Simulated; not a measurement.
# DyIrO6Ba2, a composed functional: a self-consistent calculation at fixed positions

Program: an electronic-structure code (development build), plane waves with its own PAW datasets. The cell is a known structure type with other elements put in, at an estimated volume. It was generated, and needn't be a real material.

## Input

Lengths are in Å, energies in eV and positions fractional. Keys for the starting density, mixing and convergence are left out.

```yaml
crystal:
  lattice:
    - [0.0, 4.2004481, 4.2004481]
    - [4.2004481, 0.0, 4.2004481]
    - [4.2004481, 4.2004481, 0.0]
  atoms:
    - { symbol: Dy, position: [0.5, 0.5, 0.5] }
    - { symbol: Ir, position: [0.0, 0.0, 0.0] }
    - { symbol: O, position: [0.765, 0.235, 0.235] }
    - { symbol: O, position: [0.235, 0.765, 0.235] }
    - { symbol: O, position: [0.235, 0.765, 0.765] }
    - { symbol: O, position: [0.765, 0.235, 0.765] }
    - { symbol: O, position: [0.235, 0.235, 0.765] }
    - { symbol: O, position: [0.765, 0.765, 0.235] }
    - { symbol: Ba, position: [0.25, 0.25, 0.25] }
    - { symbol: Ba, position: [0.75, 0.75, 0.75] }
kpoints:
  mp_grid: { grid: [4, 4, 4], shift: [0.0, 0.0, 0.0] }
magnetization:
  spin_polarized: false
scf:
  occupations: { method: fermi_dirac }
hamiltonian:
  pseudopotentials: { kind: paw }
  xc: { exchange: r2scan, correlation: pbesol }
basis:
  ecutwfc: 500
```

## Result

- Free energy: -37966.1337 eV per cell, -3796.6134 eV per atom (its zero depends on the PAW datasets)
- Energy extrapolated to zero smearing: -37965.9900 eV per cell
- Valence electrons: 93
- k-points at the start of the run: 36 (the crystal's symmetry wasn't imposed)
- Spin: not polarised

Electrons near each atom are the smooth valence density's integral over a sphere (radii in Å: Dy 1.40, Ir 1.40, O 0.95, Ba 1.40). The spheres may overlap, only waves up to 11 Å⁻¹ are summed, and the values aren't ionic charges.

| Atom | Electrons |
|---|---|
| Dy 1 | 18.02 |
| Ir 2 | 16.58 |
| O 3 | 5.74 |
| O 4 | 5.74 |
| O 5 | 5.74 |
| O 6 | 5.74 |
| O 7 | 5.74 |
| O 8 | 5.74 |
| Ba 9 | 7.35 |
| Ba 10 | 7.35 |

Long-wave Fourier components of the smooth valence density, as its integral over the cell times exp(-iG·r), in electrons:

| h k l | d, Å | Re | Im |
|---|---|---|---|
| 0 0 1 | 4.850 | 0.30 | 0.00 |
| 0 1 0 | 4.850 | 0.31 | 0.00 |
| 1 0 0 | 4.850 | 0.30 | 0.00 |
| 1 1 1 | 4.850 | 0.30 | 0.00 |
| 0 1 1 | 4.200 | 27.4 | 0.00 |
| 1 0 1 | 4.200 | 27.4 | 0.00 |
| 1 1 0 | 4.200 | 27.4 | 0.00 |
| 0 1 -1 | 2.970 | 20.0 | 0.00 |
| 1 0 -1 | 2.970 | 20.0 | 0.00 |
| 1 1 2 | 2.970 | 20.0 | 0.00 |
| 1 2 1 | 2.970 | 20.0 | 0.00 |
| 1 -1 0 | 2.970 | 20.0 | 0.00 |
| 2 1 1 | 2.970 | 20.0 | 0.00 |
| 0 1 2 | 2.533 | -3.58 | 0.00 |

This state isn't known to be the ground state.
